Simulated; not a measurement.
# Au3Ho, PBE0: a self-consistent calculation at fixed positions

Program: an electronic-structure code (development build), plane waves with its own PAW datasets. The cell is a known structure type with other elements put in, at an estimated volume. It was generated, and needn't be a real material.

## Input

Lengths are in Å, energies in eV and positions fractional. Keys for the starting density, mixing and convergence are left out.

```yaml
crystal:
  lattice:
    - [4.23289086, 0.0, 0.0]
    - [0.0, 4.23289086, 0.0]
    - [0.0, 0.0, 4.23289086]
  atoms:
    - { symbol: Au, position: [0.0, 0.5, 0.5], spin: 0.0 }
    - { symbol: Au, position: [0.5, 0.0, 0.5], spin: 0.0 }
    - { symbol: Au, position: [0.5, 0.5, 0.0], spin: 0.0 }
    - { symbol: Ho, position: [0.0, 0.0, 0.0], spin: 4.0 }
kpoints:
  mp_grid: { grid: [4, 4, 4], shift: [0, 0, 0] }
magnetization:
  spin_polarized: true
scf:
  occupations: { method: gaussian, width: 0.0134 }
hamiltonian:
  pseudopotentials: { kind: paw }
  xc: pbe0
basis:
  ecutwfc: 420
```

## Result

- Free energy: -50768.2032 eV per cell, -12692.0508 eV per atom (its zero depends on the PAW datasets)
- Energy extrapolated to zero smearing: -50768.2031 eV per cell
- Valence electrons: 78
- k-points at the start of the run: 10
- Spin: collinear
- Total spin moment of the cell: about 4.2 μB

Electrons near each atom are the smooth valence density's integral over a sphere (radii in Å: Au 1.40, Ho 1.40). The spheres may overlap, only waves up to 11 Å⁻¹ are summed, and the values aren't ionic charges. The spin moments are the program's own, from other spheres that don't overlap.

| Atom | Electrons | Spin moment, μB |
|---|---|---|
| Au 1 | 17.93 | 0.03 |
| Au 2 | 17.93 | 0.03 |
| Au 3 | 17.93 | 0.03 |
| Ho 4 | 18.76 | 4.04 |

Long-wave Fourier components of the smooth valence density, as its integral over the cell times exp(-iG·r), in electrons:

| h k l | d, Å | Re | Im |
|---|---|---|---|
| 0 0 1 | 4.233 | 1.36 | 0.00 |
| 0 1 0 | 4.233 | 1.36 | 0.00 |
| 1 0 0 | 4.233 | 1.36 | 0.00 |
| 0 1 1 | 2.993 | 1.62 | 0.00 |
| 0 1 -1 | 2.993 | 1.62 | 0.00 |
| 1 0 1 | 2.993 | 1.62 | 0.00 |
| 1 0 -1 | 2.993 | 1.62 | 0.00 |
| 1 1 0 | 2.993 | 1.62 | 0.00 |
| 1 -1 0 | 2.993 | 1.62 | 0.00 |
| 1 1 1 | 2.444 | 39.6 | 0.00 |
| 1 1 -1 | 2.444 | 39.6 | 0.00 |
| 1 -1 1 | 2.444 | 39.6 | 0.00 |
| 1 -1 -1 | 2.444 | 39.6 | 0.00 |
| 0 0 2 | 2.116 | 33.0 | 0.00 |

This state isn't known to be the ground state. A hybrid can settle in a wrong state on a partly filled d or f shell, so these values are doubtful.
